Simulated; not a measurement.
# La3Cd3I12O6, a composed functional: a self-consistent calculation at fixed positions

Program: an electronic-structure code (development build), plane waves with its own PAW datasets. The cell is a stack of two films. It was generated, and needn't be a real material.

## Input

Lengths are in Å, energies in eV and positions fractional. Keys for the starting density, mixing and convergence are left out.

```yaml
crystal:
  lattice:
    - [4.824381, 0.018237, 0.008675]
    - [0.015192, 4.070097, -0.013194]
    - [0.063019, -0.115058, 35.150881]
  atoms:
    - { symbol: La, position: [0.808839, 0.02746, 0.042639] }
    - { symbol: La, position: [0.303723, 0.006051, 0.134304] }
    - { symbol: La, position: [0.789591, 0.999926, 0.223515] }
    - { symbol: Cd, position: [0.247051, 0.521795, 0.038231] }
    - { symbol: Cd, position: [0.791752, 0.542508, 0.1289] }
    - { symbol: Cd, position: [0.289397, 0.50591, 0.213994] }
    - { symbol: I, position: [0.8181, 0.297635, 0.419541] }
    - { symbol: I, position: [0.80789, 0.372111, 0.660872] }
    - { symbol: I, position: [0.821513, 0.320969, 0.894604] }
    - { symbol: I, position: [0.304056, 0.789785, 0.356811] }
    - { symbol: I, position: [0.308622, 0.809046, 0.596903] }
    - { symbol: I, position: [0.318602, 0.842313, 0.839108] }
    - { symbol: O, position: [0.829948, 0.845014, 0.380256] }
    - { symbol: O, position: [0.789326, 0.832469, 0.63406] }
    - { symbol: O, position: [0.813918, 0.852845, 0.866617] }
    - { symbol: O, position: [0.320924, 0.326851, 0.389846] }
    - { symbol: O, position: [0.30592, 0.382489, 0.629134] }
    - { symbol: O, position: [0.334008, 0.371712, 0.866321] }
    - { symbol: I, position: [0.81423, 0.36518, 0.309216] }
    - { symbol: I, position: [0.838838, 0.341476, 0.544185] }
    - { symbol: I, position: [0.794988, 0.342172, 0.791942] }
    - { symbol: I, position: [0.330113, 0.861169, 0.47115] }
    - { symbol: I, position: [0.327421, 0.816831, 0.705358] }
    - { symbol: I, position: [0.327828, 0.849842, 0.952353] }
kpoints:
  mp_grid: { grid: [4, 5, 1], shift: [0.0, 0.0, 0.0] }
magnetization:
  spin_polarized: false
scf:
  occupations: { method: fermi_dirac }
  lower_state_search: "off"
hamiltonian:
  pseudopotentials: { kind: paw }
  xc: { exchange: r2scan, correlation: pbesol }
total_charge: 1
basis:
  ecutwfc: 500
```

## Result

- Free energy: -137510.2652 eV per cell, -5729.5944 eV per atom (its zero depends on the PAW datasets)
- Energy extrapolated to zero smearing: -137509.9163 eV per cell
- Valence electrons: 332
- k-points at the start of the run: 11
- Spin: not polarised

Electrons near each atom are the smooth valence density's integral over a sphere (radii in Å: La 1.40, Cd 1.40, I 1.40, O 0.95). The spheres may overlap, only waves up to 11 Å⁻¹ are summed, and the values aren't ionic charges.

| Atom | Electrons |
|---|---|
| La 1 | 8.16 |
| La 2 | 8.19 |
| La 3 | 8.13 |
| Cd 4 | 18.80 |
| Cd 5 | 18.82 |
| Cd 6 | 18.82 |
| I 7 | 14.71 |
| I 8 | 14.77 |
| I 9 | 14.83 |
| I 10 | 14.79 |
| I 11 | 14.79 |
| I 12 | 14.78 |
| O 13 | 5.41 |
| O 14 | 5.49 |
| O 15 | 5.48 |
| O 16 | 5.42 |
| O 17 | 5.47 |
| O 18 | 5.49 |
| I 19 | 15.04 |
| I 20 | 14.93 |
| I 21 | 14.96 |
| I 22 | 14.91 |
| I 23 | 14.96 |
| I 24 | 15.01 |

Long-wave Fourier components of the smooth valence density, as its integral over the cell times exp(-iG·r), in electrons:

| h k l | d, Å | Re | Im |
|---|---|---|---|
| 0 0 1 | 35.150 | -1.03 | 0.20 |
| 0 0 2 | 17.575 | -0.99 | 3.22 |
| 0 0 3 | 11.717 | -0.35 | 1.93 |
| 0 0 4 | 8.787 | -53.0 | 3.52 |
| 0 0 5 | 7.030 | 16.5 | -25.7 |
| 0 0 6 | 5.858 | 14.8 | -23.4 |
| 0 0 7 | 5.021 | -6.01 | -0.90 |
| 1 0 0 | 4.824 | -0.10 | -9.37 |
| 1 0 1 | 4.782 | -2.09 | -16.4 |
| 1 0 -1 | 4.777 | -0.61 | -4.08 |
| 1 0 2 | 4.657 | -1.97 | -17.3 |
| 1 0 -2 | 4.648 | 4.57 | -13.9 |
| 1 0 3 | 4.467 | 4.40 | -16.4 |
| 1 0 -3 | 4.455 | -5.50 | -13.4 |

This state isn't known to be the ground state.
